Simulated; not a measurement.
# Ir6Hf2B7, RPBE +U: a self-consistent calculation at fixed positions

Program: an electronic-structure code (development build), plane waves with its own PAW datasets. The cell is a crystal's, with a point defect. It was generated, and needn't be a real material.

## Input

Lengths are in Å, energies in eV and positions fractional. Keys for the starting density, mixing and convergence are left out.

```yaml
crystal:
  lattice:
    - [7.614225, 0.173394, 0.053036]
    - [-3.656949, 6.723207, -0.222876]
    - [0.024501, -0.104746, 3.401232]
  atoms:
    - { symbol: Ir, position: [0.039257, 0.298761, 0.227078] }
    - { symbol: Ir, position: [0.733624, 0.070645, 0.700283] }
    - { symbol: Ir, position: [0.653902, 0.766021, 0.23267] }
    - { symbol: Ir, position: [0.913128, 0.675098, 0.811257] }
    - { symbol: Ir, position: [0.22713, 0.922907, 0.306393] }
    - { symbol: Ir, position: [0.326551, 0.244175, 0.731055] }
    - { symbol: Hf, position: [0.341204, 0.676418, 0.78035] }
    - { symbol: Hf, position: [0.664486, 0.325909, 0.244484] }
    - { symbol: B, position: [0.004173, 0.015662, 0.984369] }
    - { symbol: B, position: [0.987797, 0.963761, 0.507062] }
    - { symbol: B, position: [0.392389, 0.417517, 0.245824] }
    - { symbol: B, position: [0.572035, 0.937873, 0.25255] }
    - { symbol: B, position: [0.581294, 0.54246, 0.761036] }
    - { symbol: B, position: [0.014126, 0.595297, 0.262356] }
    - { symbol: B, position: [0.438965, 0.047842, 0.801844] }
kpoints:
  mp_grid: { grid: [3, 3, 5], shift: [0.5, 0.0, 0.0] }
magnetization:
  spin_polarized: false
scf:
  occupations: { method: fermi_dirac, width: 0.049 }
  lower_state_search: "off"
hamiltonian:
  pseudopotentials: { kind: paw }
  xc: rpbe
  hubbard: { projectors: atomic, sites: [{ species: Ir, l: d, u_eff: 0.84 }] }
basis:
  ecutwfc: 420
```

## Result

- Free energy: -104258.1048 eV per cell, -6950.5403 eV per atom (its zero depends on the PAW datasets)
- Energy extrapolated to zero smearing: -104258.0855 eV per cell
- Valence electrons: 175
- k-points at the start of the run: 23
- Spin: not polarised

Electrons near each atom are the smooth valence density's integral over a sphere (radii in Å: Ir 1.40, Hf 1.40, B 1.15). The spheres may overlap, only waves up to 11 Å⁻¹ are summed, and the values aren't ionic charges.

| Atom | Electrons |
|---|---|
| Ir 1 | 16.00 |
| Ir 2 | 16.58 |
| Ir 3 | 16.83 |
| Ir 4 | 16.40 |
| Ir 5 | 16.42 |
| Ir 6 | 16.58 |
| Hf 7 | 24.04 |
| Hf 8 | 24.09 |
| B 9 | 3.20 |
| B 10 | 3.29 |
| B 11 | 3.11 |
| B 12 | 4.29 |
| B 13 | 3.06 |
| B 14 | 3.13 |
| B 15 | 3.19 |

Eigenvalues of the Hubbard occupation matrices (for one spin):

- Ir 1 5d: 0.83 0.85 0.86 0.89 0.91
- Ir 2 5d: 0.85 0.85 0.87 0.89 0.92
- Ir 3 5d: 0.84 0.86 0.89 0.90 0.92
- Ir 4 5d: 0.86 0.86 0.87 0.89 0.91
- Ir 5 5d: 0.83 0.86 0.87 0.89 0.93
- Ir 6 5d: 0.85 0.86 0.88 0.89 0.90

Long-wave Fourier components of the smooth valence density, as its integral over the cell times exp(-iG·r), in electrons:

| h k l | d, Å | Re | Im |
|---|---|---|---|
| 0 1 0 | 6.795 | -0.65 | 1.04 |
| 1 0 0 | 6.771 | -13.5 | 3.49 |
| 1 -1 0 | 6.513 | -8.49 | -0.08 |
| 1 1 0 | 3.973 | 13.0 | -2.23 |
| 1 -2 0 | 3.817 | 12.5 | 2.63 |
| 2 -1 0 | 3.804 | 6.43 | -8.57 |
| 0 2 0 | 3.398 | -38.1 | -0.52 |
| 0 0 1 | 3.397 | 3.10 | -2.30 |
| 2 0 0 | 3.385 | -25.1 | -1.62 |
| 2 -2 0 | 3.257 | -37.5 | -3.08 |
| 0 1 -1 | 3.114 | 10.1 | 5.97 |
| 1 -1 1 | 3.066 | -13.5 | 4.36 |
| 1 0 -1 | 3.055 | -18.1 | 5.98 |
| 1 0 1 | 3.017 | 21.4 | -3.13 |

This state isn't known to be the ground state.
